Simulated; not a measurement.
# Na3Mg2Pb2, r2SCAN: a self-consistent calculation at fixed positions

Program: an electronic-structure code (development build), plane waves with its own PAW datasets. The cell is a crystal's, with a point defect. It was generated, and needn't be a real material.

## Input

Lengths are in Å, energies in eV and positions fractional. Keys for the starting density, mixing and convergence are left out.

```yaml
crystal:
  lattice:
    - [5.014883, -0.011772, -0.033271]
    - [-2.517637, 4.312877, 0.024405]
    - [-0.066224, 0.017856, 9.910162]
  atoms:
    - { symbol: Na, position: [0.267302, 0.649586, 0.580074] }
    - { symbol: Na, position: [0.649463, 0.322123, 0.092005] }
    - { symbol: Na, position: [0.33031, 0.680559, 0.928065] }
    - { symbol: Mg, position: [0.019123, 0.998987, 0.250536] }
    - { symbol: Mg, position: [0.973018, 0.993447, 0.748482] }
    - { symbol: Pb, position: [0.341108, 0.71293, 0.243634] }
    - { symbol: Pb, position: [0.667746, 0.345513, 0.752781] }
kpoints:
  mp_grid: { grid: [4, 4, 2], shift: [0.0, 0.0, 0.0] }
magnetization:
  spin_polarized: false
scf:
  occupations: { method: fermi_dirac }
  lower_state_search: "off"
hamiltonian:
  pseudopotentials: { kind: paw }
  xc: r2scan
basis:
  ecutwfc: 500
```

## Result

- Free energy: -32160.8449 eV per cell, -4594.4064 eV per atom (its zero depends on the PAW datasets)
- Energy extrapolated to zero smearing: -32160.7838 eV per cell
- Valence electrons: 75
- k-points at the start of the run: 20
- Spin: not polarised

Electrons near each atom are the smooth valence density's integral over a sphere (radii in Å: Na 1.40, Mg 1.40, Pb 1.40). The spheres may overlap, only waves up to 11 Å⁻¹ are summed, and the values aren't ionic charges.

| Atom | Electrons |
|---|---|
| Na 1 | 8.23 |
| Na 2 | 8.30 |
| Na 3 | 8.28 |
| Mg 4 | 8.85 |
| Mg 5 | 8.86 |
| Pb 6 | 12.19 |
| Pb 7 | 12.18 |

Long-wave Fourier components of the smooth valence density, as its integral over the cell times exp(-iG·r), in electrons:

| h k l | d, Å | Re | Im |
|---|---|---|---|
| 0 0 1 | 9.909 | 8.05 | 3.20 |
| 0 0 2 | 4.955 | -26.7 | -8.16 |
| 1 -1 0 | 4.343 | -9.06 | 2.61 |
| 1 0 0 | 4.325 | -3.51 | -7.22 |
| 0 1 0 | 4.307 | -2.87 | 7.96 |
| 1 -1 -1 | 3.997 | -7.59 | -4.12 |
| 1 0 -1 | 3.978 | 2.78 | 4.47 |
| 1 -1 1 | 3.958 | 2.67 | -4.43 |
| 0 1 1 | 3.955 | 5.75 | -9.34 |
| 1 0 1 | 3.950 | -15.6 | 6.17 |
| 0 1 -1 | 3.945 | -9.57 | 0.45 |
| 0 0 3 | 3.303 | -1.27 | 6.66 |
| 1 -1 -2 | 3.288 | -6.60 | 0.67 |
| 1 0 -2 | 3.274 | -13.4 | -7.54 |

This state isn't known to be the ground state.
